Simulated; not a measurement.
# O12I6Bi6Ba6, r2SCAN: a self-consistent calculation at fixed positions

Program: an electronic-structure code (development build), plane waves with its own PAW datasets. The cell is a slab in vacuum. It was generated, and needn't be a real material.

## Input

Lengths are in Å, energies in eV and positions fractional. Keys for the starting density, mixing and convergence are left out.

```yaml
crystal:
  lattice:
    - [8.160365, 0.0, 0.0]
    - [1.982595, 7.039429, 0.0]
    - [0.0, 0.0, 22.187872]
  atoms:
    - { symbol: O, position: [0.098308, 0.06352, 0.041678] }
    - { symbol: O, position: [0.604635, 0.198425, 0.22733] }
    - { symbol: O, position: [0.055537, 0.339783, 0.416975] }
    - { symbol: O, position: [0.612918, 0.04765, 0.051506] }
    - { symbol: O, position: [0.098023, 0.191557, 0.230009] }
    - { symbol: O, position: [0.597195, 0.32585, 0.405767] }
    - { symbol: O, position: [0.371593, 0.093693, 0.138026] }
    - { symbol: O, position: [0.829199, 0.274994, 0.314377] }
    - { symbol: O, position: [0.324377, 0.412371, 0.5075] }
    - { symbol: O, position: [0.861657, 0.096936, 0.124899] }
    - { symbol: O, position: [0.34634, 0.257081, 0.316066] }
    - { symbol: O, position: [0.792078, 0.43379, 0.503715] }
    - { symbol: I, position: [0.488257, 0.583671, 0.090696] }
    - { symbol: I, position: [0.94543, 0.73709, 0.275272] }
    - { symbol: I, position: [0.431913, 0.899075, 0.457756] }
    - { symbol: I, position: [0.981514, 0.553546, 0.095535] }
    - { symbol: I, position: [0.473664, 0.723918, 0.27211] }
    - { symbol: I, position: [0.949533, 0.879065, 0.463091] }
    - { symbol: Bi, position: [0.646565, 0.965324, 0.148306] }
    - { symbol: Bi, position: [0.119704, 0.150247, 0.324887] }
    - { symbol: Bi, position: [0.597152, 0.282371, 0.51256] }
    - { symbol: Bi, position: [0.839071, 0.173576, 0.023549] }
    - { symbol: Bi, position: [0.294562, 0.327872, 0.213504] }
    - { symbol: Bi, position: [0.785238, 0.461285, 0.400181] }
    - { symbol: Ba, position: [0.307161, 0.237459, 0.025856] }
    - { symbol: Ba, position: [0.800897, 0.387124, 0.212663] }
    - { symbol: Ba, position: [0.283341, 0.55307, 0.396404] }
    - { symbol: Ba, position: [0.156336, 0.896508, 0.153234] }
    - { symbol: Ba, position: [0.635007, 0.074853, 0.336599] }
    - { symbol: Ba, position: [0.097583, 0.244195, 0.516624] }
kpoints:
  mp_grid: { grid: [3, 3, 1], shift: [0.0, 0.5, 0.0] }
magnetization:
  spin_polarized: false
scf:
  occupations: { method: cold, width: 0.0171 }
  lower_state_search: "off"
hamiltonian:
  pseudopotentials: { kind: paw }
  xc: r2scan
basis:
  ecutwfc: 500
```

## Result

- Free energy: -162264.8406 eV per cell, -5408.8280 eV per atom (its zero depends on the PAW datasets)
- Energy extrapolated to zero smearing: -162264.8406 eV per cell
- Valence electrons: 324
- k-points at the start of the run: 5
- Spin: not polarised

Electrons near each atom are the smooth valence density's integral over a sphere (radii in Å: O 0.95, I 1.40, Bi 1.40, Ba 1.40). The spheres may overlap, only waves up to 11 Å⁻¹ are summed, and the values aren't ionic charges.

| Atom | Electrons |
|---|---|
| O 1 | 5.65 |
| O 2 | 5.62 |
| O 3 | 5.69 |
| O 4 | 5.60 |
| O 5 | 5.75 |
| O 6 | 5.75 |
| O 7 | 5.65 |
| O 8 | 5.69 |
| O 9 | 5.60 |
| O 10 | 5.63 |
| O 11 | 5.67 |
| O 12 | 5.63 |
| I 13 | 15.15 |
| I 14 | 15.18 |
| I 15 | 15.16 |
| I 16 | 15.17 |
| I 17 | 15.18 |
| I 18 | 15.15 |
| Bi 19 | 12.68 |
| Bi 20 | 12.74 |
| Bi 21 | 12.67 |
| Bi 22 | 12.66 |
| Bi 23 | 12.65 |
| Bi 24 | 12.86 |
| Ba 25 | 7.40 |
| Ba 26 | 7.51 |
| Ba 27 | 7.37 |
| Ba 28 | 7.40 |
| Ba 29 | 7.52 |
| Ba 30 | 7.47 |

Long-wave Fourier components of the smooth valence density, as the integral over the cell of the density times exp(-iG·r), in electrons:

| h k l | d, Å | Re | Im |
|---|---|---|---|
| 0 0 1 | 22.188 | -27.0 | -183 |
| 0 0 2 | 11.094 | 28.1 | -10.0 |
| 1 0 0 | 7.855 | -0.07 | 12.1 |
| 1 0 1 | 7.404 | 5.57 | -0.34 |
| 1 0 -1 | 7.404 | 0.37 | -0.14 |
| 0 0 3 | 7.396 | -28.1 | -48.0 |
| 0 1 0 | 7.039 | 5.03 | -48.6 |
| 0 1 1 | 6.710 | -0.53 | 2.06 |
| 0 1 -1 | 6.710 | 28.5 | 7.72 |
| 1 0 2 | 6.411 | 1.15 | 19.1 |
| 1 0 -2 | 6.411 | 1.01 | 4.36 |
| 1 1 0 | 6.133 | 1.09 | -4.84 |
| 0 1 2 | 5.944 | 2.64 | -24.6 |
| 0 1 -2 | 5.944 | -0.29 | -11.1 |

This state isn't known to be the ground state.
